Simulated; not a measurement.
# Na3F3O3Mo, PBE: a self-consistent calculation at fixed positions

Program: an electronic-structure code (development build), plane waves with its own PAW datasets. The cell matches entry 1532726 of the Crystallography Open Database, at 1.009 times its volume per atom.

## Input

Lengths are in Å, energies in eV and positions fractional. Keys for the starting density, mixing and convergence are left out.

```yaml
crystal:
  lattice:
    - [0.0, -3.223031, 4.636739]
    - [2.72334, -1.723759, -4.636739]
    - [5.85444, 0.0, 0.0]
  atoms:
    - { symbol: Na, position: [0.2275, 0.455, 0.3175] }
    - { symbol: F, position: [0.8246, 0.9566, 0.6908] }
    - { symbol: F, position: [0.3526, 0.1772, 0.6908] }
    - { symbol: F, position: [0.132, 0.4846, 0.6908] }
    - { symbol: O, position: [0.2542, 0.1548, 0.1533] }
    - { symbol: O, position: [0.6919, 0.9461, 0.1533] }
    - { symbol: O, position: [0.9006, 0.5925, 0.1533] }
    - { symbol: Mo, position: [0.0, 0.0, 0.0] }
    - { symbol: Na, position: [0.7349, 0.4698, 0.7953] }
    - { symbol: Na, position: [0.51, 0.02, 0.47] }
kpoints:
  mp_grid: { grid: [4, 5, 4], shift: [0.0, 0.5, 0.5] }
magnetization:
  spin_polarized: false
scf:
  occupations: { method: fermi_dirac }
  lower_state_search: "off"
hamiltonian:
  pseudopotentials: { kind: paw }
  xc: pbe
basis:
  ecutwfc: 420
```

## Result

- Free energy: -13551.3167 eV per cell, -1355.1317 eV per atom (its zero depends on the PAW datasets)
- Energy extrapolated to zero smearing: -13551.3167 eV per cell
- Valence electrons: 80
- k-points at the start of the run: 40
- Spin: not polarised

Electrons near each atom are the smooth valence density's integral over a sphere (radii in Å: Na 1.40, F 0.96, O 0.95, Mo 1.40). The spheres may overlap, only waves up to 11 Å⁻¹ are summed, and the values aren't ionic charges.

| Atom | Electrons |
|---|---|
| Na 1 | 8.38 |
| F 2 | 6.73 |
| F 3 | 6.73 |
| F 4 | 6.73 |
| O 5 | 5.72 |
| O 6 | 5.72 |
| O 7 | 5.72 |
| Mo 8 | 14.00 |
| Na 9 | 8.35 |
| Na 10 | 8.41 |

Long-wave Fourier components of the smooth valence density, as its integral over the cell times exp(-iG·r), in electrons:

| h k l | d, Å | Re | Im |
|---|---|---|---|
| 0 0 1 | 4.863 | 4.21 | 3.49 |
| 1 -1 0 | 4.637 | 8.65 | 0.80 |
| 0 1 1 | 4.637 | 8.65 | 0.80 |
| 1 0 0 | 4.637 | 8.65 | -0.80 |
| 0 1 0 | 4.062 | 8.52 | -8.59 |
| 1 0 1 | 4.062 | 8.52 | 8.59 |
| 1 -1 -1 | 4.062 | 8.52 | -8.59 |
| 1 0 -1 | 2.924 | 20.3 | 5.95 |
| 1 -1 1 | 2.924 | 20.3 | -5.95 |
| 0 1 2 | 2.924 | 20.3 | -5.95 |
| 2 -1 0 | 2.823 | 14.8 | 1.94 |
| 1 1 1 | 2.823 | 14.8 | -1.94 |
| 1 -2 -1 | 2.823 | 14.8 | -1.94 |
| 0 1 -1 | 2.506 | -1.24 | 4.50 |

This state isn't known to be the ground state.
